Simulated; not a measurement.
# F4Cu2Mg2, r2SCAN: a self-consistent calculation at fixed positions

Program: an electronic-structure code (development build), plane waves with its own PAW datasets. The cell is a known structure type with other elements put in, at an estimated volume. It was generated, and needn't be a real material.

## Input

Lengths are in Å, energies in eV and positions fractional. Keys for the starting density, mixing and convergence are left out.

```yaml
crystal:
  lattice:
    - [0.0, 4.889108, 0.0]
    - [4.889108, 0.0, 0.0]
    - [2.444554, 2.444554, -4.828567]
  atoms:
    - { symbol: F, position: [0.375, 0.375, 0.75] }
    - { symbol: F, position: [0.625, 0.125, 0.25] }
    - { symbol: F, position: [0.875, 0.875, 0.75] }
    - { symbol: F, position: [0.125, 0.625, 0.25] }
    - { symbol: Cu, position: [0.0, 0.0, 0.0] }
    - { symbol: Cu, position: [0.75, 0.25, 0.5] }
    - { symbol: Mg, position: [0.5, 0.5, 0.0] }
    - { symbol: Mg, position: [0.25, 0.75, 0.5] }
kpoints:
  mp_grid: { grid: [4, 4, 4], shift: [0.0, 0.0, 0.0] }
magnetization:
  spin_polarized: false
scf:
  occupations: { method: gaussian, width: 0.0169 }
  lower_state_search: "off"
hamiltonian:
  pseudopotentials: { kind: paw }
  xc: r2scan
basis:
  ecutwfc: 500
```

## Result

- Free energy: -20356.5885 eV per cell, -2544.5736 eV per atom (its zero depends on the PAW datasets)
- Energy extrapolated to zero smearing: -20356.5879 eV per cell
- Valence electrons: 86
- k-points at the start of the run: 13
- Spin: not polarised

Electrons near each atom are the smooth valence density's integral over a sphere (radii in Å: F 0.96, Cu 1.40, Mg 1.40). The spheres may overlap, only waves up to 11 Å⁻¹ are summed, and the values aren't ionic charges.

| Atom | Electrons |
|---|---|
| F 1 | 6.75 |
| F 2 | 6.75 |
| F 3 | 6.75 |
| F 4 | 6.75 |
| Cu 5 | 18.38 |
| Cu 6 | 18.38 |
| Mg 7 | 8.97 |
| Mg 8 | 8.97 |

Long-wave Fourier components of the smooth valence density, as its integral over the cell times exp(-iG·r), in electrons:

| h k l | d, Å | Re | Im |
|---|---|---|---|
| 0 1 0 | 4.362 | 8.53 | -8.53 |
| 0 1 1 | 4.362 | 8.53 | 8.53 |
| 1 0 0 | 4.362 | 8.53 | 8.53 |
| 1 0 1 | 4.362 | 8.53 | -8.53 |
| 1 1 0 | 2.811 | 42.1 | 21.1 |
| 1 1 2 | 2.811 | 42.1 | -21.1 |
| 1 -1 1 | 2.811 | 42.1 | 21.1 |
| 1 -1 -1 | 2.811 | 42.1 | -21.1 |
| 0 1 2 | 2.689 | 7.18 | -7.18 |
| 0 1 -1 | 2.689 | 7.18 | 7.18 |
| 1 0 2 | 2.689 | 7.18 | 7.18 |
| 1 0 -1 | 2.689 | 7.18 | -7.18 |
| 0 2 1 | 2.445 | 20.0 | 0.00 |
| 2 0 1 | 2.445 | 20.0 | 0.00 |

This state isn't known to be the ground state.
